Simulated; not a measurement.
# Ru2Zn6, PBE: a self-consistent calculation at fixed positions

Program: an electronic-structure code (development build), plane waves with its own PAW datasets. The cell is strained, with displaced atoms. It was generated, and needn't be a real material.

## Input

Lengths are in Å, energies in eV and positions fractional. Keys for the starting density, mixing and convergence are left out.

```yaml
crystal:
  lattice:
    - [-0.009803, 3.666702, 0.014856]
    - [3.722341, -0.009803, 0.063179]
    - [1.725928, 1.797801, -7.738992]
  atoms:
    - { symbol: Ru, position: [0.06889, 0.09743, 0.783123], spin: 2, spin_axis: [0.37804, 0.71913, 0.58304] }
    - { symbol: Ru, position: [0.907373, 0.896456, 0.220181], spin: 2, spin_axis: [-0.15017, -0.63418, 0.75846] }
    - { symbol: Zn, position: [0.489474, 0.99503, 0.009304] }
    - { symbol: Zn, position: [0.008884, 0.547956, 0.987549] }
    - { symbol: Zn, position: [0.71005, 0.264233, 0.529132] }
    - { symbol: Zn, position: [0.274115, 0.761178, 0.489629] }
    - { symbol: Zn, position: [0.611138, 0.772576, 0.708899] }
    - { symbol: Zn, position: [0.338283, 0.406159, 0.276958] }
kpoints:
  mp_grid: { grid: [5, 5, 3], shift: [0.0, 0.5, 0.0] }
magnetization:
  noncollinear: true
  spin_orbit: false
scf:
  occupations: { method: fermi_dirac }
hamiltonian:
  pseudopotentials: { kind: paw }
  xc: pbe
basis:
  ecutwfc: 420
```

## Result

- Free energy: -31670.0688 eV per cell, -3958.7586 eV per atom (its zero depends on the PAW datasets)
- Energy extrapolated to zero smearing: -31670.0126 eV per cell
- Valence electrons: 104
- k-points at the start of the run: 38
- Spin: spinor wavefunctions, with every site's spin moment under 0.01 μB

Electrons near each atom are the smooth valence density's integral over a sphere (radii in Å: Ru 1.40, Zn 1.40). The spheres may overlap, only waves up to 11 Å⁻¹ are summed, and the values aren't ionic charges.

| Atom | Electrons |
|---|---|
| Ru 1 | 15.43 |
| Ru 2 | 15.25 |
| Zn 3 | 11.88 |
| Zn 4 | 11.84 |
| Zn 5 | 11.83 |
| Zn 6 | 11.66 |
| Zn 7 | 12.13 |
| Zn 8 | 11.63 |

Long-wave Fourier components of the smooth valence density, as the integral over the cell of the density times exp(-iG·r), in electrons:

| h k l | d, Å | Re | Im |
|---|---|---|---|
| 0 0 1 | 7.774 | 1.20 | 1.27 |
| 0 0 2 | 3.887 | -1.81 | -2.90 |
| 0 1 0 | 3.647 | 12.2 | 7.49 |
| 0 1 1 | 3.591 | 6.26 | 9.02 |
| 1 0 0 | 3.575 | 3.95 | -1.77 |
| 1 0 1 | 3.562 | 5.05 | -1.18 |
| 0 1 -1 | 3.072 | 4.09 | -5.87 |
| 1 0 -1 | 3.005 | 14.3 | -0.40 |
| 1 0 2 | 2.982 | 3.63 | 4.35 |
| 0 1 2 | 2.975 | -2.89 | -4.41 |
| 1 -1 0 | 2.619 | -2.60 | 6.59 |
| 1 1 1 | 2.604 | -0.32 | -0.71 |
| 0 0 3 | 2.591 | 0.79 | 4.51 |
| 1 -1 1 | 2.495 | -3.85 | -6.22 |

This state isn't known to be the ground state.
